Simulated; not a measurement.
# Mg2Sb2YPrNaS2, PBE: a self-consistent calculation at fixed positions

Program: an electronic-structure code (development build), plane waves with its own PAW datasets. The cell is a stack of two films. It was generated, and needn't be a real material.

## Input

Lengths are in Å, energies in eV and positions fractional. Keys for the starting density, mixing and convergence are left out.

```yaml
crystal:
  lattice:
    - [4.221492, -0.003739, 0.002121]
    - [0.006961, -7.913927, -0.001521]
    - [0.003759, 0.001448, 7.498502]
  atoms:
    - { symbol: Mg, position: [0.247166, 0.212757, 0.279603] }
    - { symbol: Mg, position: [0.694508, 0.977309, 0.105907] }
    - { symbol: Sb, position: [0.193453, 0.86484, 0.266872] }
    - { symbol: Sb, position: [0.686497, 0.32774, 0.089322] }
    - { symbol: "Y", position: [0.671301, 0.620927, 0.467043] }
    - { symbol: Pr, position: [0.293752, 0.946561, 0.798256] }
    - { symbol: Na, position: [0.308722, 0.449327, 0.788297] }
    - { symbol: S, position: [0.81674, 0.153493, 0.772155] }
    - { symbol: S, position: [0.799789, 0.71538, 0.830858] }
kpoints:
  mp_grid: { grid: [4, 3, 3], shift: [0.5, 0.5, 0.0] }
magnetization:
  spin_polarized: false
scf:
  occupations: { method: fermi_dirac }
  lower_state_search: "off"
hamiltonian:
  pseudopotentials: { kind: paw }
  xc: pbe
basis:
  ecutwfc: 420
```

## Result

- Free energy: -30894.5081 eV per cell, -3432.7231 eV per atom (its zero depends on the PAW datasets)
- Energy extrapolated to zero smearing: -30894.2262 eV per cell
- Valence electrons: 95
- k-points at the start of the run: 18
- Spin: not polarised

Electrons near each atom are the smooth valence density's integral over a sphere (radii in Å: Mg 1.40, Sb 1.40, Y 1.40, Pr 1.40, Na 1.40, S 1.32). The spheres may overlap, only waves up to 11 Å⁻¹ are summed, and the values aren't ionic charges.

| Atom | Electrons |
|---|---|
| Mg 1 | 9.03 |
| Mg 2 | 9.23 |
| Sb 3 | 13.32 |
| Sb 4 | 13.23 |
| Y 5 | 8.70 |
| Pr 6 | 10.51 |
| Na 7 | 8.28 |
| S 8 | 5.37 |
| S 9 | 5.32 |

Long-wave Fourier components of the smooth valence density, as its integral over the cell times exp(-iG·r), in electrons:

| h k l | d, Å | Re | Im |
|---|---|---|---|
| 0 1 0 | 7.914 | 11.6 | -1.08 |
| 0 0 1 | 7.498 | 15.1 | -9.01 |
| 0 1 -1 | 5.444 | 10.9 | -3.42 |
| 0 1 1 | 5.442 | 3.39 | -19.3 |
| 1 0 0 | 4.221 | -8.43 | -1.74 |
| 0 2 0 | 3.957 | 0.49 | 15.6 |
| 0 0 2 | 3.749 | -23.1 | 2.15 |
| 1 1 0 | 3.727 | 8.15 | -4.82 |
| 1 -1 0 | 3.722 | 2.12 | -12.4 |
| 1 0 1 | 3.680 | -3.16 | 7.92 |
| 1 0 -1 | 3.677 | -3.78 | 10.4 |
| 0 2 -1 | 3.500 | -3.95 | 2.25 |
| 0 2 1 | 3.499 | 10.7 | 28.4 |
| 0 1 -2 | 3.389 | -3.28 | 3.15 |

This state isn't known to be the ground state.
